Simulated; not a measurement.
# Ta, RPBE: a self-consistent calculation at fixed positions

Program: an electronic-structure code (development build), plane waves with its own PAW datasets. The system is an isolated atom, molecule or cluster in a periodic box.

## Input

Lengths are in Å, energies in eV and positions fractional. Keys for the starting density, mixing and convergence are left out.

```yaml
crystal:
  lattice:
    - [9.701077, 0.0, 0.0]
    - [0.0, 10.505777, 0.0]
    - [0.0, 0.0, 11.679983]
  atoms:
    - { symbol: Ta, position: [0.052091, 0.116182, 0.919941] }
kpoints:
  mp_grid: { grid: [1, 1, 1], shift: [0.0, 0.0, 0.0] }
magnetization:
  spin_polarized: false
scf:
  occupations: { method: fermi_dirac }
  lower_state_search: "off"
hamiltonian:
  pseudopotentials: { kind: paw }
  xc: rpbe
basis:
  ecutwfc: 420
```

## Result

- Free energy: -9936.1555 eV per cell, -9936.1555 eV per atom (its zero depends on the PAW datasets)
- Energy extrapolated to zero smearing: -9935.8501 eV per cell
- Valence electrons: 13
- k-points at the start of the run: 1
- Spin: not polarised

Electrons near each atom are the smooth valence density's integral over a sphere (radii in Å: Ta 1.40). The spheres may overlap, only waves up to 11 Å⁻¹ are summed, and the values aren't ionic charges.

| Atom | Electrons |
|---|---|
| Ta 1 | 10.69 |

Long-wave Fourier components of the smooth valence density, as its integral over the cell times exp(-iG·r), in electrons:

| h k l | d, Å | Re | Im |
|---|---|---|---|
| 0 0 1 | 11.680 | 10.7 | 5.91 |
| 0 1 0 | 10.506 | 9.00 | -8.06 |
| 1 0 0 | 9.701 | 11.3 | -3.84 |
| 0 1 1 | 7.811 | 11.1 | -2.57 |
| 0 1 -1 | 7.811 | 3.79 | -10.8 |
| 1 0 1 | 7.463 | 11.1 | 1.97 |
| 1 0 -1 | 7.463 | 7.62 | -8.34 |
| 1 1 0 | 7.127 | 5.48 | -9.72 |
| 1 -1 0 | 7.127 | 10.3 | 4.37 |
| 1 1 1 | 6.084 | 9.00 | -5.57 |
| 1 1 -1 | 6.084 | 0.11 | -10.6 |
| 1 -1 1 | 6.084 | 6.53 | 8.33 |
| 1 -1 -1 | 6.084 | 10.5 | -1.06 |
| 0 0 2 | 5.840 | 5.58 | 8.81 |

This state isn't known to be the ground state.
